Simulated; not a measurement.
# Rh2F6, PBE +U: a self-consistent calculation at fixed positions

Program: an electronic-structure code (development build), plane waves with its own PAW datasets. The cell is a known structure type with other elements put in, at an estimated volume. It was generated, and needn't be a real material.

## Input

Lengths are in Å, energies in eV and positions fractional. Keys for the starting density, mixing and convergence are left out.

```yaml
crystal:
  lattice:
    - [4.02767892, 0.0, 0.0]
    - [0.0, 4.02767892, 0.0]
    - [0.0, 0.0, 8.05535785]
  atoms:
    - { symbol: Rh, position: [0.0, 0.0, 0.0], spin: 4.0 }
    - { symbol: Rh, position: [0.0, 0.0, 0.5], spin: 4.0 }
    - { symbol: F, position: [0.5, 0.0, 0.0] }
    - { symbol: F, position: [0.5, 0.0, 0.5] }
    - { symbol: F, position: [0.0, 0.5, 0.0] }
    - { symbol: F, position: [0.0, 0.5, 0.5] }
    - { symbol: F, position: [0.0, 0.0, 0.25] }
    - { symbol: F, position: [0.0, 0.0, 0.75] }
kpoints:
  mp_grid: { grid: [5, 5, 3], shift: [0.5, 0.5, 0.5] }
magnetization:
  spin_polarized: true
scf:
  occupations: { method: fermi_dirac }
hamiltonian:
  pseudopotentials: { kind: paw }
  xc: pbe
  hubbard:
    projectors: all-electron-ortho-atomic
    sites: [{ species: Rh, l: d, u_eff: 2.95 }]
basis:
  ecutwfc: 420
```

## Result

- Free energy: -17647.0802 eV per cell, -2205.8850 eV per atom (its zero depends on the PAW datasets)
- Energy extrapolated to zero smearing: -17647.0714 eV per cell
- Valence electrons: 76
- k-points at the start of the run: 12
- Spin: collinear, with every site's spin moment under 0.01 μB

Electrons near each atom are the smooth valence density's integral over a sphere (radii in Å: Rh 1.40, F 0.96). The spheres may overlap, only waves up to 11 Å⁻¹ are summed, and the values aren't ionic charges.

| Atom | Electrons |
|---|---|
| Rh 1 | 16.21 |
| Rh 2 | 16.21 |
| F 3 | 6.70 |
| F 4 | 6.70 |
| F 5 | 6.70 |
| F 6 | 6.70 |
| F 7 | 6.70 |
| F 8 | 6.70 |

Long-wave Fourier components of the smooth valence density, as the integral over the cell of the density times exp(-iG·r), in electrons:

| h k l | d, Å | Re | Im |
|---|---|---|---|
| 0 0 2 | 4.028 | 37.3 | 0.00 |
| 0 1 0 | 4.028 | 37.3 | 0.00 |
| 1 0 0 | 4.028 | 37.3 | 0.00 |
| 0 1 2 | 2.848 | 9.36 | 0.00 |
| 0 1 -2 | 2.848 | 9.36 | 0.00 |
| 1 0 2 | 2.848 | 9.36 | 0.00 |
| 1 0 -2 | 2.848 | 9.36 | 0.00 |
| 1 1 0 | 2.848 | 9.36 | 0.00 |
| 1 -1 0 | 2.848 | 9.36 | 0.00 |
| 1 1 2 | 2.325 | -11.0 | 0.00 |
| 1 1 -2 | 2.325 | -11.0 | 0.00 |
| 1 -1 2 | 2.325 | -11.0 | 0.00 |
| 1 -1 -2 | 2.325 | -11.0 | 0.00 |
| 0 0 4 | 2.014 | 37.4 | 0.00 |

This state isn't known to be the ground state.
